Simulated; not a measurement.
# S6Ge2Hg2, BLYP: a self-consistent calculation at fixed positions

Program: an electronic-structure code (development build), plane waves with its own PAW datasets. The cell is a known structure type with other elements put in, then strained and with its atoms displaced. It was generated, and needn't be a real material.

## Input

Lengths are in Å, energies in eV and positions fractional. Keys for the starting density, mixing and convergence are left out.

```yaml
crystal:
  lattice:
    - [6.281404, -0.164851, 0.190378]
    - [-3.208759, 5.574071, 0.031107]
    - [-1.684328, -1.766411, 6.389663]
  atoms:
    - { symbol: S, position: [0.082843, 0.332334, 0.189684] }
    - { symbol: S, position: [0.917736, 0.656872, 0.812092] }
    - { symbol: S, position: [0.280187, 0.263801, 0.737221] }
    - { symbol: S, position: [0.688302, 0.735537, 0.256791] }
    - { symbol: S, position: [0.490638, 0.144886, 0.278093] }
    - { symbol: S, position: [0.506101, 0.849391, 0.704643] }
    - { symbol: Ge, position: [0.435835, 0.425984, 0.326284] }
    - { symbol: Ge, position: [0.537741, 0.561105, 0.689141] }
    - { symbol: Hg, position: [0.8825, 0.239801, 0.662619] }
    - { symbol: Hg, position: [0.097975, 0.730924, 0.337186] }
kpoints:
  mp_grid: { grid: [4, 4, 3], shift: [0.0, 0.5, 0.5] }
magnetization:
  spin_polarized: false
scf:
  occupations: { method: fermi_dirac, width: 0.0253 }
  lower_state_search: "off"
hamiltonian:
  pseudopotentials: { kind: paw }
  xc: blyp
basis:
  ecutwfc: 420
```

## Result

- Free energy: -41727.2543 eV per cell, -4172.7254 eV per atom (its zero depends on the PAW datasets)
- Energy extrapolated to zero smearing: -41727.2543 eV per cell
- Valence electrons: 104
- k-points at the start of the run: 24
- Spin: not polarised

Electrons near each atom are the smooth valence density's integral over a sphere (radii in Å: S 1.32, Ge 1.40, Hg 1.40). The spheres may overlap, only waves up to 11 Å⁻¹ are summed, and the values aren't ionic charges.

| Atom | Electrons |
|---|---|
| S 1 | 5.58 |
| S 2 | 5.40 |
| S 3 | 5.77 |
| S 4 | 5.53 |
| S 5 | 5.47 |
| S 6 | 5.61 |
| Ge 7 | 14.33 |
| Ge 8 | 14.41 |
| Hg 9 | 18.60 |
| Hg 10 | 18.49 |

Long-wave Fourier components of the smooth valence density, as its integral over the cell times exp(-iG·r), in electrons:

| h k l | d, Å | Re | Im |
|---|---|---|---|
| 0 0 1 | 6.478 | -28.1 | 0.30 |
| 1 -1 0 | 5.528 | 5.67 | 2.61 |
| 0 1 0 | 5.319 | -23.0 | -1.01 |
| 1 0 0 | 5.106 | -0.36 | -0.63 |
| 1 0 -1 | 4.789 | 21.0 | 1.60 |
| 0 1 -1 | 4.724 | -7.36 | -0.78 |
| 1 -1 -1 | 4.372 | 21.5 | -2.03 |
| 1 -1 1 | 4.056 | -17.8 | -0.08 |
| 0 1 1 | 3.688 | 18.5 | 1.78 |
| 1 0 1 | 3.518 | -17.3 | -0.73 |
| 0 0 2 | 3.239 | -40.5 | 0.51 |
| 1 0 -2 | 3.219 | -10.7 | -0.42 |
| 1 -2 0 | 3.198 | -38.9 | 2.71 |
| 0 1 -2 | 3.132 | 30.4 | 3.50 |

This state isn't known to be the ground state.
